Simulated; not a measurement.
# H2SrPd2, r2SCAN50: a self-consistent calculation at fixed positions

Program: an electronic-structure code (development build), plane waves with its own PAW datasets. The cell is a known structure type with other elements put in, then strained and with its atoms displaced. It was generated, and needn't be a real material.

## Input

Lengths are in Å, energies in eV and positions fractional. Keys for the starting density, mixing and convergence are left out.

```yaml
crystal:
  lattice:
    - [2.079437, 3.608954, -0.035563]
    - [-2.113923, 3.628864, -0.058153]
    - [0.024438, -0.058533, 4.459497]
  atoms:
    - { symbol: H, position: [0.334464, 0.359358, 0.122705] }
    - { symbol: H, position: [0.635295, 0.701405, 0.850601] }
    - { symbol: Sr, position: [0.017487, 0.977561, 0.003868] }
    - { symbol: Pd, position: [0.331386, 0.325314, 0.463617] }
    - { symbol: Pd, position: [0.688796, 0.697639, 0.492423] }
kpoints:
  mp_grid: { grid: [3, 3, 3], shift: [0, 0, 0] }
magnetization:
  spin_polarized: false
scf:
  occupations: { method: fermi_dirac }
hamiltonian:
  pseudopotentials: { kind: paw }
  xc: r2scan50
basis:
  ecutwfc: 500
```

## Result

The hybrid ran on the mesh above. Its free energy and density were then corrected to a 5×5×4 mesh, by adding the change that an r2SCAN run showed between the two meshes.

- Free energy: -17553.9550 eV per cell, -3510.7910 eV per atom (its zero depends on the PAW datasets)
- Valence electrons: 48
- k-points at the start of the run: 14
- Spin: not polarised

Electrons near each atom are the smooth valence density's integral over a sphere (radii in Å: H 0.66, Sr 1.40, Pd 1.40). The spheres may overlap, only waves up to 11 Å⁻¹ are summed, and the values aren't ionic charges.

| Atom | Electrons |
|---|---|
| H 1 | 0.75 |
| H 2 | 0.71 |
| Sr 3 | 8.07 |
| Pd 4 | 17.93 |
| Pd 5 | 17.88 |

Long-wave Fourier components of the smooth valence density, as its integral over the cell times exp(-iG·r), in electrons:

| h k l | d, Å | Re | Im |
|---|---|---|---|
| 0 0 1 | 4.458 | -21.3 | -4.14 |
| 0 1 0 | 3.643 | -5.56 | 1.74 |
| 1 1 0 | 3.618 | -12.5 | 2.59 |
| 1 0 0 | 3.613 | -6.86 | 0.05 |
| 0 1 -1 | 2.852 | 15.4 | -1.69 |
| 1 1 -1 | 2.846 | 15.7 | -3.12 |
| 1 0 -1 | 2.812 | 15.9 | -2.67 |
| 1 0 1 | 2.802 | 10.5 | -0.22 |
| 0 1 1 | 2.790 | 9.46 | 1.08 |
| 1 1 1 | 2.774 | 20.8 | 0.08 |
| 0 0 2 | 2.229 | 19.3 | 4.52 |
| 1 2 0 | 2.099 | 18.2 | -2.97 |
| 1 -1 0 | 2.096 | 19.3 | -0.22 |
| 2 1 0 | 2.082 | 18.3 | -3.21 |

This state isn't known to be the ground state.
